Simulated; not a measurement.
# VAl15N16, r2SCAN +U: a self-consistent calculation at fixed positions

Program: an electronic-structure code (development build), plane waves with its own PAW datasets. The cell is a crystal's, with a point defect. It was generated, and needn't be a real material.

## Input

Lengths are in Å, energies in eV and positions fractional. Keys for the starting density, mixing and convergence are left out.

```yaml
crystal:
  lattice:
    - [6.24769342, 0.0, 0.0]
    - [-3.12384671, 5.41066122, 0.0]
    - [0.0, 0.0, 10.09002487]
  atoms:
    - { symbol: V, position: [0.166666667, 0.833333333, 0.0], spin: 2.0 }
    - { symbol: Al, position: [0.166666667, 0.833333333, 0.5] }
    - { symbol: Al, position: [0.166666667, 0.333333333, 0.0] }
    - { symbol: Al, position: [0.166666667, 0.333333333, 0.5] }
    - { symbol: Al, position: [0.666666667, 0.833333333, 0.0] }
    - { symbol: Al, position: [0.666666667, 0.833333333, 0.5] }
    - { symbol: Al, position: [0.666666667, 0.333333333, 0.0] }
    - { symbol: Al, position: [0.666666667, 0.333333333, 0.5] }
    - { symbol: Al, position: [0.333333333, 0.666666667, 0.25] }
    - { symbol: Al, position: [0.333333333, 0.666666667, 0.75] }
    - { symbol: Al, position: [0.333333333, 0.166666667, 0.25] }
    - { symbol: Al, position: [0.333333333, 0.166666667, 0.75] }
    - { symbol: Al, position: [0.833333333, 0.666666667, 0.25] }
    - { symbol: Al, position: [0.833333333, 0.666666667, 0.75] }
    - { symbol: Al, position: [0.833333333, 0.166666667, 0.25] }
    - { symbol: Al, position: [0.833333333, 0.166666667, 0.75] }
    - { symbol: "N", position: [0.166666667, 0.833333333, 0.1895] }
    - { symbol: "N", position: [0.166666667, 0.833333333, 0.6895] }
    - { symbol: "N", position: [0.166666667, 0.333333333, 0.1895] }
    - { symbol: "N", position: [0.166666667, 0.333333333, 0.6895] }
    - { symbol: "N", position: [0.666666667, 0.833333333, 0.1895] }
    - { symbol: "N", position: [0.666666667, 0.833333333, 0.6895] }
    - { symbol: "N", position: [0.666666667, 0.333333333, 0.1895] }
    - { symbol: "N", position: [0.666666667, 0.333333333, 0.6895] }
    - { symbol: "N", position: [0.333333333, 0.666666667, 0.4395] }
    - { symbol: "N", position: [0.333333333, 0.666666667, 0.9395] }
    - { symbol: "N", position: [0.333333333, 0.166666667, 0.4395] }
    - { symbol: "N", position: [0.333333333, 0.166666667, 0.9395] }
    - { symbol: "N", position: [0.833333333, 0.666666667, 0.4395] }
    - { symbol: "N", position: [0.833333333, 0.666666667, 0.9395] }
    - { symbol: "N", position: [0.833333333, 0.166666667, 0.4395] }
    - { symbol: "N", position: [0.833333333, 0.166666667, 0.9395] }
kpoints:
  mp_grid: { grid: [4, 4, 2], shift: [0.0, 0.0, 0.0] }
magnetization:
  spin_polarized: true
scf:
  occupations: { method: gaussian, width: 0.0224 }
hamiltonian:
  pseudopotentials: { kind: paw }
  xc: r2scan
  hubbard:
    projectors: all-electron-ortho-atomic
    sites: [{ species: V, l: d, u_eff: 3.56 }]
basis:
  ecutwfc: 500
```

## Result

- Free energy: -17227.7695 eV per cell, -538.3678 eV per atom (its zero depends on the PAW datasets)
- Energy extrapolated to zero smearing: -17227.7695 eV per cell
- Valence electrons: 138
- k-points at the start of the run: 8
- Spin: collinear
- Total spin moment of the cell: about 2.0 μB

Electrons near each atom are the smooth valence density's integral over a sphere (radii in Å: V 1.40, Al 1.40, N 1.02). The spheres may overlap, only waves up to 11 Å⁻¹ are summed, and the values aren't ionic charges. The spin moments are the program's own, from other spheres that don't overlap.

| Atom | Electrons | Spin moment, μB |
|---|---|---|
| V 1 | 13.21 | 1.46 |
| Al 2 | 3.32 | 0.00 |
| Al 3 | 3.33 | 0.00 |
| Al 4 | 3.33 | 0.00 |
| Al 5 | 3.33 | 0.00 |
| Al 6 | 3.33 | 0.00 |
| Al 7 | 3.33 | 0.00 |
| Al 8 | 3.33 | 0.00 |
| Al 9 | 3.33 | 0.00 |
| Al 10 | 3.33 | 0.00 |
| Al 11 | 3.33 | 0.00 |
| Al 12 | 3.33 | 0.00 |
| Al 13 | 3.33 | 0.00 |
| Al 14 | 3.33 | 0.00 |
| Al 15 | 3.33 | 0.00 |
| Al 16 | 3.33 | 0.00 |
| N 17 | 5.21 | 0.00 |
| N 18 | 5.19 | 0.00 |
| N 19 | 5.19 | 0.00 |
| N 20 | 5.19 | 0.00 |
| N 21 | 5.19 | 0.00 |
| N 22 | 5.19 | 0.00 |
| N 23 | 5.19 | 0.00 |
| N 24 | 5.19 | 0.00 |
| N 25 | 5.19 | 0.00 |
| N 26 | 5.22 | -0.01 |
| N 27 | 5.19 | 0.00 |
| N 28 | 5.22 | -0.01 |
| N 29 | 5.19 | 0.00 |
| N 30 | 5.22 | -0.01 |
| N 31 | 5.19 | 0.00 |
| N 32 | 5.19 | 0.00 |

Eigenvalues of the Hubbard occupation matrices (spin up; spin down):

- V 1 3d: 0.23 0.23 0.23 0.99 0.99; 0.07 0.07 0.19 0.19 0.20

Long-wave Fourier components of the smooth valence density, as its integral over the cell times exp(-iG·r), in electrons:

| h k l | d, Å | Re | Im |
|---|---|---|---|
| 0 0 1 | 10.090 | 9.77 | 0.00 |
| 1 0 0 | 5.411 | 4.61 | -8.01 |
| 0 1 0 | 5.411 | 4.61 | 8.01 |
| 1 -1 0 | 5.411 | -4.61 | -8.01 |
| 0 0 2 | 5.045 | 9.14 | 0.02 |
| 1 0 1 | 4.768 | 4.51 | -7.85 |
| 1 0 -1 | 4.768 | 4.52 | -7.83 |
| 1 -1 1 | 4.768 | -4.52 | -7.83 |
| 1 -1 -1 | 4.768 | -4.51 | -7.85 |
| 0 1 1 | 4.768 | 4.52 | 7.83 |
| 0 1 -1 | 4.768 | 4.51 | 7.85 |
| 1 0 2 | 3.690 | 4.24 | -7.36 |
| 1 0 -2 | 3.690 | 4.23 | -7.35 |
| 1 -1 2 | 3.690 | -4.23 | -7.35 |

This state isn't known to be the ground state.
